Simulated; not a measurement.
# I, r2SCAN: a self-consistent calculation at fixed positions

Program: an electronic-structure code (development build), plane waves with its own PAW datasets. The system is an isolated atom, molecule or cluster in a periodic box.

## Input

Lengths are in Å, energies in eV and positions fractional. Keys for the starting density, mixing and convergence are left out.

```yaml
crystal:
  lattice:
    - [8.113028, 0.0, 0.0]
    - [0.0, 8.639306, 0.0]
    - [0.0, 0.0, 8.413293]
  atoms:
    - { symbol: I, position: [0.5, 0.5, 0.5], spin: 1.0 }
kpoints:
  mp_grid: { grid: [1, 1, 1], shift: [0.0, 0.0, 0.0] }
magnetization:
  spin_polarized: true
scf:
  occupations: { method: fermi_dirac, width: 0.08 }
hamiltonian:
  pseudopotentials: { kind: paw }
  xc: r2scan
basis:
  ecutwfc: 500
```

## Result

- Free energy: -7526.7637 eV per cell, -7526.7637 eV per atom (its zero depends on the PAW datasets)
- Energy extrapolated to zero smearing: -7526.7575 eV per cell
- Valence electrons: 17
- k-points at the start of the run: 1 (the crystal's symmetry wasn't imposed)
- Spin: collinear
- Total spin moment of the cell: about 1.0 μB

Electrons near each atom are the smooth valence density's integral over a sphere (radii in Å: I 1.40). The spheres may overlap, only waves up to 11 Å⁻¹ are summed, and the values aren't ionic charges. The spin moments are the program's own, from other spheres that don't overlap.

| Atom | Electrons | Spin moment, μB |
|---|---|---|
| I 1 | 14.88 | 1.00 |

Long-wave Fourier components of the smooth valence density, as its integral over the cell times exp(-iG·r), in electrons:

| h k l | d, Å | Re | Im |
|---|---|---|---|
| 0 1 0 | 8.639 | -15.7 | 0.00 |
| 0 0 1 | 8.413 | -15.7 | 0.00 |
| 1 0 0 | 8.113 | -15.6 | 0.00 |
| 0 1 1 | 6.027 | 14.5 | 0.00 |
| 0 1 -1 | 6.027 | 14.7 | 0.00 |
| 1 1 0 | 5.914 | 14.4 | 0.00 |
| 1 -1 0 | 5.914 | 14.6 | 0.00 |
| 1 0 1 | 5.840 | 14.6 | 0.00 |
| 1 0 -1 | 5.840 | 14.4 | 0.00 |
| 1 1 1 | 4.838 | -13.5 | 0.00 |
| 1 1 -1 | 4.838 | -13.4 | 0.00 |
| 1 -1 1 | 4.838 | -13.8 | 0.00 |
| 1 -1 -1 | 4.838 | -13.5 | 0.00 |
| 0 2 0 | 4.320 | 12.8 | 0.00 |

This state isn't known to be the ground state.
